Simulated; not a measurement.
# Cs2HgCl4, a composed functional: a self-consistent calculation at fixed positions

Program: an electronic-structure code (development build), plane waves with its own PAW datasets. The cell is a known structure type with other elements put in, then strained and with its atoms displaced. It was generated, and needn't be a real material.

## Input

Lengths are in Å, energies in eV and positions fractional. Keys for the starting density, mixing and convergence are left out.

```yaml
crystal:
  lattice:
    - [-0.088877, 5.235573, 0.10708]
    - [5.17381, -0.088877, -0.018319]
    - [2.571861, 2.401532, -8.161278]
  atoms:
    - { symbol: Cs, position: [0.340518, 0.316981, 0.30645] }
    - { symbol: Cs, position: [0.607792, 0.684316, 0.707098] }
    - { symbol: Hg, position: [0.025367, 0.975961, 0.020179] }
    - { symbol: Cl, position: [0.142058, 0.193887, 0.686267] }
    - { symbol: Cl, position: [0.85173, 0.844169, 0.319354] }
    - { symbol: Cl, position: [0.527789, 0.993472, 0.003124] }
    - { symbol: Cl, position: [0.001734, 0.465091, 0.008787] }
kpoints:
  mp_grid: { grid: [4, 4, 3], shift: [0.0, 0.5, 0.5] }
magnetization:
  spin_polarized: false
scf:
  occupations: { method: fermi_dirac, width: 0.0194 }
  lower_state_search: "off"
hamiltonian:
  pseudopotentials: { kind: paw }
  xc: { exchange: { pbe: 0.19, rpw86: 0.81 }, correlation: pbesol }
basis:
  ecutwfc: 420
```

## Result

- Free energy: -29736.2434 eV per cell, -4248.0348 eV per atom (its zero depends on the PAW datasets)
- Energy extrapolated to zero smearing: -29736.2434 eV per cell
- Valence electrons: 66
- k-points at the start of the run: 24
- Spin: not polarised

Electrons near each atom are the smooth valence density's integral over a sphere (radii in Å: Cs 1.40, Hg 1.40, Cl 1.28). The spheres may overlap, only waves up to 11 Å⁻¹ are summed, and the values aren't ionic charges.

| Atom | Electrons |
|---|---|
| Cs 1 | 6.68 |
| Cs 2 | 6.67 |
| Hg 3 | 18.52 |
| Cl 4 | 6.20 |
| Cl 5 | 6.24 |
| Cl 6 | 6.24 |
| Cl 7 | 6.25 |

Long-wave Fourier components of the smooth valence density, as its integral over the cell times exp(-iG·r), in electrons:

| h k l | d, Å | Re | Im |
|---|---|---|---|
| 0 0 1 | 8.200 | 21.4 | -2.50 |
| 1 0 0 | 5.043 | 15.6 | -2.87 |
| 0 1 1 | 4.941 | 14.8 | -0.90 |
| 1 0 1 | 4.924 | 15.3 | -4.58 |
| 0 1 0 | 4.923 | 16.7 | 0.88 |
| 0 0 2 | 4.100 | 10.0 | -3.68 |
| 1 0 -1 | 3.859 | 13.5 | 1.76 |
| 0 1 2 | 3.768 | 13.1 | -1.25 |
| 0 1 -1 | 3.745 | 13.5 | 4.28 |
| 1 -1 0 | 3.741 | 21.8 | 0.19 |
| 1 0 2 | 3.704 | 12.4 | -4.59 |
| 1 1 1 | 3.616 | 22.2 | -2.01 |
| 1 -1 -1 | 3.448 | 3.31 | -1.27 |
| 1 -1 1 | 3.361 | -4.61 | -4.72 |

This state isn't known to be the ground state.
